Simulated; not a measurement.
# Bi4MnS7, a composed functional: a self-consistent calculation at fixed positions

Program: an electronic-structure code (development build), plane waves with its own PAW datasets. The cell is disordered. It was generated, and needn't be a real material.

## Input

Lengths are in Å, energies in eV and positions fractional. Keys for the starting density, mixing and convergence are left out.

```yaml
crystal:
  lattice:
    - [6.688422, -0.275517, -0.257949]
    - [0.9953, 6.812212, 0.195951]
    - [-1.660469, -0.259719, 6.683411]
  atoms:
    - { symbol: Bi, position: [0.13074, 0.328065, 0.783537] }
    - { symbol: Bi, position: [0.626587, 0.795828, 0.300287] }
    - { symbol: Bi, position: [0.737342, 0.08884, 0.784143] }
    - { symbol: Bi, position: [0.53291, 0.261602, 0.171502] }
    - { symbol: Mn, position: [0.744491, 0.537314, 0.94022] }
    - { symbol: S, position: [0.331642, 0.152729, 0.476428] }
    - { symbol: S, position: [0.478912, 0.506978, 0.527311] }
    - { symbol: S, position: [0.16465, 0.875895, 0.215432] }
    - { symbol: S, position: [0.072339, 0.631526, 0.465388] }
    - { symbol: S, position: [0.935448, 0.088123, 0.42708] }
    - { symbol: S, position: [0.380896, 0.937447, 0.879912] }
    - { symbol: S, position: [0.048602, 0.74945, 0.83438] }
kpoints:
  mp_grid: { grid: [3, 3, 3], shift: [0.5, 0.0, 0.0] }
magnetization:
  spin_polarized: false
scf:
  occupations: { method: fermi_dirac }
  lower_state_search: "off"
hamiltonian:
  pseudopotentials: { kind: paw }
  xc: { exchange: r2scan, correlation: pbesol }
basis:
  ecutwfc: 500
```

## Result

- Free energy: -59961.8463 eV per cell, -4996.8205 eV per atom (its zero depends on the PAW datasets)
- Energy extrapolated to zero smearing: -59961.7132 eV per cell
- Valence electrons: 117
- k-points at the start of the run: 14
- Spin: not polarised

Electrons near each atom are the smooth valence density's integral over a sphere (radii in Å: Bi 1.40, Mn 1.40, S 1.32). The spheres may overlap, only waves up to 11 Å⁻¹ are summed, and the values aren't ionic charges.

| Atom | Electrons |
|---|---|
| Bi 1 | 12.64 |
| Bi 2 | 12.58 |
| Bi 3 | 12.61 |
| Bi 4 | 12.65 |
| Mn 5 | 13.76 |
| S 6 | 5.12 |
| S 7 | 5.10 |
| S 8 | 5.04 |
| S 9 | 5.03 |
| S 10 | 5.14 |
| S 11 | 5.14 |
| S 12 | 5.11 |

Long-wave Fourier components of the smooth valence density, as its integral over the cell times exp(-iG·r), in electrons:

| h k l | d, Å | Re | Im |
|---|---|---|---|
| 0 1 0 | 6.850 | 1.21 | -7.73 |
| 0 0 1 | 6.622 | 7.95 | 6.27 |
| 1 0 0 | 6.410 | -8.74 | 14.0 |
| 1 0 -1 | 5.403 | -4.42 | -8.33 |
| 1 1 0 | 4.916 | -8.26 | 2.74 |
| 0 1 -1 | 4.802 | -18.8 | 2.11 |
| 0 1 1 | 4.721 | 4.84 | -7.96 |
| 1 -1 0 | 4.475 | 2.29 | -4.84 |
| 1 1 -1 | 4.448 | -2.11 | -3.59 |
| 1 0 1 | 4.081 | -1.21 | 29.3 |
| 1 -1 -1 | 4.062 | 5.54 | -9.53 |
| 1 1 1 | 3.585 | -0.17 | -10.3 |
| 1 -1 1 | 3.433 | -16.6 | -21.6 |
| 0 2 0 | 3.425 | -5.03 | -3.24 |

This state isn't known to be the ground state.
